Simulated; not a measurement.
# Pd3Ta, PBE0: a self-consistent calculation at fixed positions

Program: an electronic-structure code (development build), plane waves with its own PAW datasets. The cell is a known structure type with other elements put in, at an estimated volume. It was generated, and needn't be a real material.

## Input

Lengths are in Å, energies in eV and positions fractional. Keys for the starting density, mixing and convergence are left out.

```yaml
crystal:
  lattice:
    - [0.0, 3.939355, 0.0]
    - [3.939355, 0.0, 0.0]
    - [1.969677, 1.969677, -4.04851]
  atoms:
    - { symbol: Pd, position: [0.75, 0.25, 0.5], spin: 1.0 }
    - { symbol: Pd, position: [0.25, 0.75, 0.5], spin: 1.0 }
    - { symbol: Ta, position: [0.0, 0.0, 0.0] }
    - { symbol: Pd, position: [0.5, 0.5, 0.0], spin: 1.0 }
kpoints:
  mp_grid: { grid: [3, 3, 3], shift: [0, 0, 0] }
magnetization:
  spin_polarized: true
scf:
  occupations: { method: fermi_dirac }
hamiltonian:
  pseudopotentials: { kind: paw }
  xc: pbe0
basis:
  ecutwfc: 420
```

## Result

The hybrid ran on the mesh above. Its free energy and density were then corrected to a 5×5×5 mesh, by adding the change that a PBE run showed between the two meshes.

- Free energy: -30856.6857 eV per cell, -7714.1714 eV per atom (its zero depends on the PAW datasets)
- Valence electrons: 67
- k-points at the start of the run: 6
- Spin: collinear
- Total spin moment of the cell: about 0.7 μB

Electrons near each atom are the smooth valence density's integral over a sphere (radii in Å: Pd 1.40, Ta 1.40). The spheres may overlap, only waves up to 11 Å⁻¹ are summed, and the values aren't ionic charges. The spin moments are the program's own, from other spheres that don't overlap.

| Atom | Electrons | Spin moment, μB |
|---|---|---|
| Pd 1 | 17.50 | 0.02 |
| Pd 2 | 17.50 | 0.02 |
| Ta 3 | 10.91 | 0.30 |
| Pd 4 | 17.53 | 0.14 |

Long-wave Fourier components of the smooth valence density, as its integral over the cell times exp(-iG·r), in electrons:

| h k l | d, Å | Re | Im |
|---|---|---|---|
| 0 0 1 | 4.048 | -5.56 | 0.00 |
| 0 1 1 | 3.542 | -5.48 | 0.00 |
| 1 0 1 | 3.542 | -5.48 | 0.00 |
| 0 1 0 | 3.542 | -5.48 | 0.00 |
| 1 0 0 | 3.542 | -5.48 | 0.00 |
| 1 -1 0 | 2.785 | -5.10 | 0.00 |
| 1 1 1 | 2.785 | -5.10 | 0.00 |
| 1 1 0 | 2.295 | 31.1 | 0.00 |
| 1 1 2 | 2.295 | 31.1 | 0.00 |
| 1 -1 1 | 2.295 | 31.1 | 0.00 |
| 1 -1 -1 | 2.295 | 31.1 | 0.00 |
| 0 1 2 | 2.227 | -4.46 | 0.00 |
| 0 1 -1 | 2.227 | -4.46 | 0.00 |
| 1 0 2 | 2.227 | -4.46 | 0.00 |

This state isn't known to be the ground state.
